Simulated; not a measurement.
# Sn2HgS4, HSE06: a self-consistent calculation at fixed positions

Program: an electronic-structure code (development build), plane waves with its own PAW datasets. The cell is a known structure type with other elements put in, then strained and with its atoms displaced. It was generated, and needn't be a real material.

## Input

Lengths are in Å, energies in eV and positions fractional. Keys for the starting density, mixing and convergence are left out.

```yaml
crystal:
  lattice:
    - [0.025455, 5.907731, -0.051034]
    - [5.927874, 0.025455, 0.165838]
    - [2.826857, 3.012694, -4.996141]
  atoms:
    - { symbol: Sn, position: [0.521195, 0.509966, 0.95894] }
    - { symbol: Sn, position: [0.735264, 0.280975, 0.485342] }
    - { symbol: Hg, position: [0.970079, 0.027278, 0.996504] }
    - { symbol: S, position: [0.372067, 0.381608, 0.753298] }
    - { symbol: S, position: [0.58039, 0.107089, 0.279549] }
    - { symbol: S, position: [0.88089, 0.848933, 0.70902] }
    - { symbol: S, position: [0.09964, 0.540825, 0.279657] }
kpoints:
  mp_grid: { grid: [2, 2, 2], shift: [0, 0, 0] }
magnetization:
  spin_polarized: false
scf:
  occupations: { method: fermi_dirac }
hamiltonian:
  pseudopotentials: { kind: paw }
  xc: hse06
basis:
  ecutwfc: 420
```

## Result

The hybrid ran on the mesh above. Its free energy and density were then corrected to a 4×4×4 mesh, by adding the change that a PBE run showed between the two meshes.

- Free energy: -29481.5777 eV per cell, -4211.6540 eV per atom (its zero depends on the PAW datasets)
- Valence electrons: 72
- k-points at the start of the run: 8
- Spin: not polarised

Electrons near each atom are the smooth valence density's integral over a sphere (radii in Å: Sn 1.40, Hg 1.40, S 1.32). The spheres may overlap, only waves up to 11 Å⁻¹ are summed, and the values aren't ionic charges.

| Atom | Electrons |
|---|---|
| Sn 1 | 12.52 |
| Sn 2 | 12.63 |
| Hg 3 | 18.65 |
| S 4 | 5.60 |
| S 5 | 5.40 |
| S 6 | 5.34 |
| S 7 | 5.61 |

Long-wave Fourier components of the smooth valence density, as its integral over the cell times exp(-iG·r), in electrons:

| h k l | d, Å | Re | Im |
|---|---|---|---|
| 0 1 0 | 5.240 | 1.68 | -14.2 |
| 1 0 1 | 5.139 | 6.25 | -9.23 |
| 1 0 0 | 5.058 | 4.35 | 14.9 |
| 0 0 1 | 5.047 | 13.5 | 2.20 |
| 0 1 1 | 4.983 | 3.97 | 5.70 |
| 1 1 1 | 4.201 | 15.1 | 2.75 |
| 1 -1 0 | 4.162 | 15.0 | 2.03 |
| 1 -1 1 | 3.299 | 30.6 | 21.6 |
| 1 1 0 | 3.274 | 27.1 | 8.90 |
| 1 1 2 | 3.185 | 32.1 | -6.80 |
| 1 -1 -1 | 3.130 | 27.8 | -7.69 |
| 0 1 -1 | 3.000 | 7.89 | 7.39 |
| 0 2 1 | 2.960 | 18.5 | -8.39 |
| 2 0 1 | 2.953 | 17.1 | 5.09 |

This state isn't known to be the ground state.
